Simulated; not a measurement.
# Sr2H2Br2Os, a composed functional: a self-consistent calculation at fixed positions

Program: an electronic-structure code (development build), plane waves with its own PAW datasets. The cell is a crystal's, with a point defect. It was generated, and needn't be a real material.

## Input

Lengths are in Å, energies in eV and positions fractional. Keys for the starting density, mixing and convergence are left out.

```yaml
crystal:
  lattice:
    - [4.31475, -0.034068, 0.000953]
    - [-0.034068, 4.211382, -0.107009]
    - [0.001633, -0.183379, 7.816814]
  atoms:
    - { symbol: Sr, position: [0.024795, 0.522549, 0.165162] }
    - { symbol: Sr, position: [0.482514, 0.015398, 0.836547] }
    - { symbol: H, position: [0.956562, 0.045156, 0.974357] }
    - { symbol: H, position: [0.438259, 0.471359, 0.002597] }
    - { symbol: Br, position: [0.96041, 0.471549, 0.684161] }
    - { symbol: Br, position: [0.511333, 0.948581, 0.346003] }
    - { symbol: Os, position: [0.408797, 0.50777, 0.52946] }
kpoints:
  mp_grid: { grid: [4, 4, 3], shift: [0.0, 0.5, 0.5] }
magnetization:
  spin_polarized: false
scf:
  occupations: { method: fermi_dirac }
  lower_state_search: "off"
hamiltonian:
  pseudopotentials: { kind: paw }
  xc: { exchange: { rpbe: 0.62, rpw86: 0.38 }, correlation: lda }
total_charge: 1
basis:
  ecutwfc: 420
```

## Result

- Free energy: -24444.7638 eV per cell, -3492.1091 eV per atom (its zero depends on the PAW datasets)
- Energy extrapolated to zero smearing: -24444.6760 eV per cell
- Valence electrons: 51
- k-points at the start of the run: 24
- Spin: not polarised

Electrons near each atom are the smooth valence density's integral over a sphere (radii in Å: Sr 1.40, H 0.66, Br 1.40, Os 1.40). The spheres may overlap, only waves up to 11 Å⁻¹ are summed, and the values aren't ionic charges.

| Atom | Electrons |
|---|---|
| Sr 1 | 8.00 |
| Sr 2 | 8.05 |
| H 3 | 0.70 |
| H 4 | 0.71 |
| Br 5 | 6.33 |
| Br 6 | 6.21 |
| Os 7 | 14.81 |

Long-wave Fourier components of the smooth valence density, as its integral over the cell times exp(-iG·r), in electrons:

| h k l | d, Å | Re | Im |
|---|---|---|---|
| 0 0 1 | 7.810 | -9.40 | 3.38 |
| 1 0 0 | 4.314 | -10.3 | -6.94 |
| 0 1 0 | 4.207 | -11.9 | 1.07 |
| 0 0 2 | 3.905 | 2.50 | -2.92 |
| 0 1 -1 | 3.782 | 7.49 | -2.74 |
| 1 0 -1 | 3.777 | 9.64 | 9.26 |
| 1 0 1 | 3.776 | 9.91 | -0.30 |
| 0 1 1 | 3.631 | 12.7 | 0.20 |
| 1 -1 0 | 3.037 | -5.76 | 6.16 |
| 1 1 0 | 2.988 | -4.83 | 4.47 |
| 0 1 -2 | 2.934 | -7.41 | -16.0 |
| 1 0 -2 | 2.895 | -6.09 | 4.64 |
| 1 0 2 | 2.895 | -9.27 | -13.6 |
| 1 -1 1 | 2.864 | -6.66 | -4.26 |

This state isn't known to be the ground state.
